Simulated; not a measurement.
# ISm, PBE: a self-consistent calculation at fixed positions

Program: an electronic-structure code (development build), plane waves with its own PAW datasets. The system is an isolated atom, molecule or cluster in a periodic box.

## Input

Lengths are in Å, energies in eV and positions fractional. Keys for the starting density, mixing and convergence are left out.

```yaml
crystal:
  lattice:
    - [9.100872, 0.0, 0.0]
    - [0.0, 8.646222, 0.0]
    - [0.0, 0.0, 8.76189]
  atoms:
    - { symbol: I, position: [0.590814, 0.0784, 0.247256] }
    - { symbol: Sm, position: [0.484456, 0.371894, 0.434822] }
kpoints:
  mp_grid: { grid: [1, 1, 1], shift: [0.0, 0.0, 0.0] }
magnetization:
  spin_polarized: false
scf:
  occupations: { method: fermi_dirac }
  lower_state_search: "off"
hamiltonian:
  pseudopotentials: { kind: paw }
  xc: pbe
basis:
  ecutwfc: 420
```

## Result

- Free energy: -15752.1571 eV per cell, -7876.0786 eV per atom (its zero depends on the PAW datasets)
- Energy extrapolated to zero smearing: -15751.6181 eV per cell
- Valence electrons: 33
- k-points at the start of the run: 1
- Spin: not polarised

Electrons near each atom are the smooth valence density's integral over a sphere (radii in Å: I 1.40, Sm 1.40). The spheres may overlap, only waves up to 11 Å⁻¹ are summed, and the values aren't ionic charges.

| Atom | Electrons |
|---|---|
| I 1 | 15.07 |
| Sm 2 | 13.61 |

Long-wave Fourier components of the smooth valence density, as its integral over the cell times exp(-iG·r), in electrons:

| h k l | d, Å | Re | Im |
|---|---|---|---|
| 1 0 0 | 9.101 | -27.9 | 7.35 |
| 0 0 1 | 8.762 | -12.8 | -21.8 |
| 0 1 0 | 8.646 | 4.38 | -17.9 |
| 1 0 1 | 6.312 | 19.4 | 19.2 |
| 1 0 -1 | 6.312 | 4.21 | -16.6 |
| 1 1 0 | 6.268 | 0.85 | 23.5 |
| 1 -1 0 | 6.268 | -5.05 | -7.45 |
| 0 1 1 | 6.154 | -2.42 | -1.05 |
| 0 1 -1 | 6.154 | 19.4 | 18.1 |
| 1 1 1 | 5.098 | 9.08 | -4.88 |
| 1 1 -1 | 5.098 | -23.1 | -12.4 |
| 1 -1 1 | 5.098 | -10.9 | 17.6 |
| 1 -1 -1 | 5.098 | -6.54 | -3.04 |
| 2 0 0 | 4.550 | 17.0 | -9.84 |

This state isn't known to be the ground state.
